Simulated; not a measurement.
# Os, revPBE: a self-consistent calculation at fixed positions

Program: an electronic-structure code (development build), plane waves with its own PAW datasets. The system is an isolated atom, molecule or cluster in a periodic box.

## Input

Lengths are in Å, energies in eV and positions fractional. Keys for the starting density, mixing and convergence are left out.

```yaml
crystal:
  lattice:
    - [9.217873, 0.0, 0.0]
    - [0.0, 9.217873, 0.0]
    - [0.0, 0.0, 9.217873]
  atoms:
    - { symbol: Os, position: [0.5, 0.5, 0.5], spin: 4.0 }
kpoints:
  mp_grid: { grid: [1, 1, 1], shift: [0.0, 0.0, 0.0] }
magnetization:
  spin_polarized: true
scf:
  occupations: { method: gaussian, width: 0.1289 }
hamiltonian:
  pseudopotentials: { kind: paw }
  xc: revpbe
basis:
  ecutwfc: 420
```

## Result

- Free energy: -11386.1419 eV per cell, -11386.1419 eV per atom (its zero depends on the PAW datasets)
- Energy extrapolated to zero smearing: -11386.1143 eV per cell
- Valence electrons: 16
- k-points at the start of the run: 1 (the crystal's symmetry wasn't imposed)
- Spin: collinear
- Total spin moment of the cell: about 4.0 μB

Electrons near each atom are the smooth valence density's integral over a sphere (radii in Å: Os 1.40). The spheres may overlap, only waves up to 11 Å⁻¹ are summed, and the values aren't ionic charges. The spin moments are the program's own, from other spheres that don't overlap.

| Atom | Electrons | Spin moment, μB |
|---|---|---|
| Os 1 | 14.02 | 4.00 |

Long-wave Fourier components of the smooth valence density, as its integral over the cell times exp(-iG·r), in electrons:

| h k l | d, Å | Re | Im |
|---|---|---|---|
| 0 0 1 | 9.218 | -14.9 | 0.00 |
| 0 1 0 | 9.218 | -14.9 | 0.00 |
| 1 0 0 | 9.218 | -14.9 | 0.00 |
| 0 1 1 | 6.518 | 13.9 | 0.00 |
| 0 1 -1 | 6.518 | 13.9 | 0.00 |
| 1 0 1 | 6.518 | 13.9 | 0.00 |
| 1 0 -1 | 6.518 | 13.9 | 0.00 |
| 1 1 0 | 6.518 | 13.9 | 0.00 |
| 1 -1 0 | 6.518 | 13.9 | 0.00 |
| 1 1 1 | 5.322 | -13.0 | 0.00 |
| 1 1 -1 | 5.322 | -13.0 | 0.00 |
| 1 -1 1 | 5.322 | -13.0 | 0.00 |
| 1 -1 -1 | 5.322 | -13.0 | 0.00 |
| 0 0 2 | 4.609 | 12.2 | 0.00 |

A later search on this cell and these settings reached a state 1.3 meV per atom lower, so the state above isn't the ground state.
